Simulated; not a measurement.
# SeEr, RPBE: a self-consistent calculation at fixed positions

Program: an electronic-structure code (development build), plane waves with its own PAW datasets. The cell is a known structure type with other elements put in, then strained and with its atoms displaced. It was generated, and needn't be a real material.

## Input

Lengths are in Å, energies in eV and positions fractional. Keys for the starting density, mixing and convergence are left out.

```yaml
crystal:
  lattice:
    - [-0.074533, 2.71768, 2.703842]
    - [2.815171, -0.180314, 2.809624]
    - [2.783033, 2.791324, -0.148177]
  atoms:
    - { symbol: Se, position: [0.483422, 0.504463, 0.497426] }
    - { symbol: Er, position: [0.941364, 0.046137, 0.056496] }
kpoints:
  mp_grid: { grid: [6, 5, 5], shift: [0.5, 0.0, 0.5] }
magnetization:
  spin_polarized: false
scf:
  occupations: { method: fermi_dirac }
  lower_state_search: "off"
hamiltonian:
  pseudopotentials: { kind: paw }
  xc: rpbe
basis:
  ecutwfc: 420
```

## Result

- Free energy: -17576.3404 eV per cell, -8788.1702 eV per atom (its zero depends on the PAW datasets)
- Energy extrapolated to zero smearing: -17576.0774 eV per cell
- Valence electrons: 38
- k-points at the start of the run: 75
- Spin: not polarised

Electrons near each atom are the smooth valence density's integral over a sphere (radii in Å: Se 1.40, Er 1.40). The spheres may overlap, only waves up to 11 Å⁻¹ are summed, and the values aren't ionic charges.

| Atom | Electrons |
|---|---|
| Se 1 | 15.30 |
| Er 2 | 20.15 |

Long-wave Fourier components of the smooth valence density, as its integral over the cell times exp(-iG·r), in electrons:

| h k l | d, Å | Re | Im |
|---|---|---|---|
| 0 1 0 | 3.396 | 3.24 | -4.17 |
| 0 0 1 | 3.346 | 2.90 | -5.63 |
| 1 0 0 | 3.232 | 2.84 | 4.33 |
| 1 1 1 | 3.120 | 3.23 | -5.14 |
| 0 1 1 | 2.835 | 21.7 | -8.55 |
| 1 0 1 | 2.834 | 24.5 | 1.45 |
| 1 1 0 | 2.822 | 24.5 | 1.90 |
| 0 1 -1 | 2.096 | 19.0 | 0.34 |
| 1 -1 0 | 2.044 | 16.2 | 7.49 |
| 1 0 -1 | 2.018 | 15.6 | 7.56 |
| 1 2 1 | 1.983 | 16.3 | -4.97 |
| 1 1 2 | 1.967 | 15.7 | -5.13 |
| 2 1 1 | 1.916 | 17.0 | 2.35 |
| 1 -1 1 | 1.769 | 1.73 | 1.66 |

This state isn't known to be the ground state.
